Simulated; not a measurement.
# Au4In6Rb, PBE: a self-consistent calculation at fixed positions

Program: an electronic-structure code (development build), plane waves with its own PAW datasets. The cell is a slab in vacuum. It was generated, and needn't be a real material.

## Input

Lengths are in Å, energies in eV and positions fractional. Keys for the starting density, mixing and convergence are left out.

```yaml
crystal:
  lattice:
    - [4.220652, 0.0, 0.0]
    - [-0.024642, 8.231258, 0.0]
    - [0.0, 0.0, 19.396507]
  atoms:
    - { symbol: Au, position: [0.989289, 0.266198, 0.055486] }
    - { symbol: Au, position: [0.529035, 0.454866, 0.246343] }
    - { symbol: Au, position: [0.512177, 0.070681, 0.247536] }
    - { symbol: Au, position: [0.51769, 0.761859, 0.020159] }
    - { symbol: In, position: [0.504457, 0.060453, 0.100792] }
    - { symbol: In, position: [0.502266, 0.476049, 0.100872] }
    - { symbol: In, position: [0.533209, 0.780748, 0.314004] }
    - { symbol: In, position: [0.026221, 0.080988, 0.340695] }
    - { symbol: In, position: [0.005082, 0.480394, 0.342018] }
    - { symbol: In, position: [0.010296, 0.258205, 0.196677] }
    - { symbol: Rb, position: [0.013441, 0.775428, 0.170503] }
kpoints:
  mp_grid: { grid: [4, 3, 1], shift: [0.0, 0.5, 0.0] }
magnetization:
  spin_polarized: false
scf:
  occupations: { method: fermi_dirac }
  lower_state_search: "off"
hamiltonian:
  pseudopotentials: { kind: paw }
  xc: pbe
basis:
  ecutwfc: 420
```

## Result

- Free energy: -89450.9361 eV per cell, -8131.9033 eV per atom (its zero depends on the PAW datasets)
- Energy extrapolated to zero smearing: -89450.8718 eV per cell
- Valence electrons: 163
- k-points at the start of the run: 7
- Spin: not polarised

Electrons near each atom are the smooth valence density's integral over a sphere (radii in Å: Au 1.40, In 1.40, Rb 1.40). The spheres may overlap, only waves up to 11 Å⁻¹ are summed, and the values aren't ionic charges.

| Atom | Electrons |
|---|---|
| Au 1 | 17.83 |
| Au 2 | 17.89 |
| Au 3 | 17.97 |
| Au 4 | 17.70 |
| In 5 | 11.44 |
| In 6 | 11.43 |
| In 7 | 11.40 |
| In 8 | 11.40 |
| In 9 | 11.38 |
| In 10 | 11.54 |
| Rb 11 | 7.51 |

Long-wave Fourier components of the smooth valence density, as its integral over the cell times exp(-iG·r), in electrons:

| h k l | d, Å | Re | Im |
|---|---|---|---|
| 0 0 1 | 19.396 | 47.1 | -114 |
| 0 0 2 | 9.698 | -29.8 | -24.2 |
| 0 1 0 | 8.231 | -0.70 | -18.4 |
| 0 1 1 | 7.577 | -20.3 | -4.54 |
| 0 1 -1 | 7.577 | 18.8 | -5.37 |
| 0 0 3 | 6.465 | 31.1 | -1.21 |
| 0 1 2 | 6.276 | -15.7 | 15.1 |
| 0 1 -2 | 6.276 | 14.5 | 12.5 |
| 0 1 3 | 5.085 | -0.10 | 16.4 |
| 0 1 -3 | 5.085 | 2.06 | 13.2 |
| 0 0 4 | 4.849 | 16.5 | -42.1 |
| 1 0 0 | 4.221 | -23.3 | 5.83 |
| 0 1 4 | 4.178 | 0.58 | 2.92 |
| 0 1 -4 | 4.178 | 1.00 | 3.00 |

This state isn't known to be the ground state.
